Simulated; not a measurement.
# In4As4Ca2, r2SCAN: a self-consistent calculation at fixed positions

Program: an electronic-structure code (development build), plane waves with its own PAW datasets. The cell is strained, with displaced atoms. It was generated, and needn't be a real material.

## Input

Lengths are in Å, energies in eV and positions fractional. Keys for the starting density, mixing and convergence are left out.

```yaml
crystal:
  lattice:
    - [4.009087, 0.030891, 0.023244]
    - [-1.977791, 3.490746, -0.023406]
    - [0.099326, -0.058143, 17.126628]
  atoms:
    - { symbol: In, position: [0.298067, 0.67518, 0.172049] }
    - { symbol: In, position: [0.666038, 0.334695, 0.668708] }
    - { symbol: In, position: [0.333658, 0.678809, 0.323891] }
    - { symbol: In, position: [0.705453, 0.373861, 0.826844] }
    - { symbol: As, position: [0.361132, 0.66848, 0.601824] }
    - { symbol: As, position: [0.641642, 0.334785, 0.111206] }
    - { symbol: As, position: [0.283488, 0.645664, 0.899174] }
    - { symbol: As, position: [0.6994, 0.351263, 0.405023] }
    - { symbol: Ca, position: [0.046672, 0.987191, 0.010331] }
    - { symbol: Ca, position: [0.993397, 0.972892, 0.508432] }
kpoints:
  mp_grid: { grid: [5, 5, 1], shift: [0.5, 0.5, 0.0] }
magnetization:
  spin_polarized: false
scf:
  occupations: { method: fermi_dirac }
  lower_state_search: "off"
hamiltonian:
  pseudopotentials: { kind: paw }
  xc: r2scan
basis:
  ecutwfc: 500
```

## Result

- Free energy: -45555.1157 eV per cell, -4555.5116 eV per atom (its zero depends on the PAW datasets)
- Energy extrapolated to zero smearing: -45555.1138 eV per cell
- Valence electrons: 132
- k-points at the start of the run: 13
- Spin: not polarised

Electrons near each atom are the smooth valence density's integral over a sphere (radii in Å: In 1.40, As 1.40, Ca 1.40). The spheres may overlap, only waves up to 11 Å⁻¹ are summed, and the values aren't ionic charges.

| Atom | Electrons |
|---|---|
| In 1 | 11.70 |
| In 2 | 11.62 |
| In 3 | 11.53 |
| In 4 | 11.59 |
| As 5 | 14.41 |
| As 6 | 14.43 |
| As 7 | 14.35 |
| As 8 | 14.25 |
| Ca 9 | 8.52 |
| Ca 10 | 8.56 |

Long-wave Fourier components of the smooth valence density, as its integral over the cell times exp(-iG·r), in electrons:

| h k l | d, Å | Re | Im |
|---|---|---|---|
| 0 0 1 | 17.125 | -0.90 | -0.59 |
| 0 0 2 | 8.563 | 7.10 | -3.58 |
| 0 0 3 | 5.708 | -3.62 | 1.58 |
| 0 0 4 | 4.281 | -40.6 | 0.41 |
| 0 1 0 | 3.506 | -30.1 | 3.44 |
| 1 0 0 | 3.503 | -21.3 | -1.74 |
| 1 -1 0 | 3.457 | -28.6 | -5.55 |
| 0 1 -1 | 3.439 | -3.78 | 2.02 |
| 1 0 1 | 3.437 | -1.64 | -5.47 |
| 0 1 1 | 3.430 | 2.33 | -2.65 |
| 1 0 -1 | 3.428 | 7.21 | -7.42 |
| 0 0 5 | 3.425 | 0.54 | -0.27 |
| 1 -1 1 | 3.398 | 0.01 | -1.89 |
| 1 -1 -1 | 3.380 | -2.66 | -5.39 |

This state isn't known to be the ground state.
